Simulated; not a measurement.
# Sn2CoS4Cu2Hg2Se4, r2SCAN: a self-consistent calculation at fixed positions

Program: an electronic-structure code (development build), plane waves with its own PAW datasets. The cell is a stack of two films. It was generated, and needn't be a real material.

## Input

Lengths are in Å, energies in eV and positions fractional. Keys for the starting density, mixing and convergence are left out.

```yaml
crystal:
  lattice:
    - [5.725981, 0.006474, 0.005567]
    - [-0.006474, -5.787564, -0.005285]
    - [0.011571, 0.010985, 12.013794]
  atoms:
    - { symbol: Sn, position: [0.732419, 0.244629, 0.039034] }
    - { symbol: Co, position: [0.219553, 0.764271, 0.06411] }
    - { symbol: S, position: [0.972807, 0.496, 0.36406] }
    - { symbol: S, position: [0.47087, 0.541062, 0.158311] }
    - { symbol: S, position: [0.506774, 0.028179, 0.375104] }
    - { symbol: S, position: [0.012792, 0.984978, 0.17857] }
    - { symbol: Cu, position: [0.751233, 0.755364, 0.26979] }
    - { symbol: Cu, position: [0.234303, 0.283079, 0.273898] }
    - { symbol: Hg, position: [0.003029, 0.624642, 0.502904] }
    - { symbol: Hg, position: [0.506126, 0.599183, 0.755082] }
    - { symbol: Se, position: [0.228671, 0.372231, 0.902748] }
    - { symbol: Se, position: [0.286663, 0.920781, 0.618296] }
    - { symbol: Se, position: [0.821026, 0.858679, 0.912378] }
    - { symbol: Se, position: [0.75509, 0.314152, 0.603961] }
    - { symbol: Sn, position: [0.025487, 0.104748, 0.757422] }
kpoints:
  mp_grid: { grid: [3, 3, 2], shift: [0.0, 0.0, 0.0] }
magnetization:
  spin_polarized: false
scf:
  occupations: { method: fermi_dirac, width: 0.0247 }
  lower_state_search: "off"
hamiltonian:
  pseudopotentials: { kind: paw }
  xc: r2scan
basis:
  ecutwfc: 500
```

## Result

- Free energy: -83657.7636 eV per cell, -5577.1842 eV per atom (its zero depends on the PAW datasets)
- Energy extrapolated to zero smearing: -83657.7494 eV per cell
- Valence electrons: 211
- k-points at the start of the run: 10
- Spin: not polarised

Electrons near each atom are the smooth valence density's integral over a sphere (radii in Å: Sn 1.40, Co 1.39, S 1.32, Cu 1.40, Hg 1.40, Se 1.40). The spheres may overlap, only waves up to 11 Å⁻¹ are summed, and the values aren't ionic charges.

| Atom | Electrons |
|---|---|
| Sn 1 | 11.96 |
| Co 2 | 16.32 |
| S 3 | 6.58 |
| S 4 | 5.30 |
| S 5 | 5.06 |
| S 6 | 5.33 |
| Cu 7 | 18.52 |
| Cu 8 | 18.45 |
| Hg 9 | 19.27 |
| Hg 10 | 18.46 |
| Se 11 | 14.94 |
| Se 12 | 14.96 |
| Se 13 | 14.96 |
| Se 14 | 14.91 |
| Sn 15 | 12.24 |

Long-wave Fourier components of the smooth valence density, as its integral over the cell times exp(-iG·r), in electrons:

| h k l | d, Å | Re | Im |
|---|---|---|---|
| 0 0 1 | 12.014 | 5.01 | 5.06 |
| 0 0 2 | 6.007 | -13.8 | -5.85 |
| 0 1 0 | 5.787 | -12.2 | 14.5 |
| 1 0 0 | 5.726 | 20.1 | -6.21 |
| 0 1 -1 | 5.218 | 3.57 | -1.76 |
| 0 1 1 | 5.210 | 12.7 | 0.45 |
| 1 0 1 | 5.173 | -7.21 | -11.3 |
| 1 0 -1 | 5.165 | -6.93 | 1.05 |
| 0 1 -2 | 4.172 | -5.68 | 15.1 |
| 0 1 2 | 4.164 | 0.65 | -2.28 |
| 1 0 2 | 4.149 | 16.8 | 11.1 |
| 1 0 -2 | 4.141 | 26.2 | -4.71 |
| 1 -1 0 | 4.075 | 18.0 | 1.98 |
| 1 1 0 | 4.066 | -0.70 | 0.88 |

This state isn't known to be the ground state.
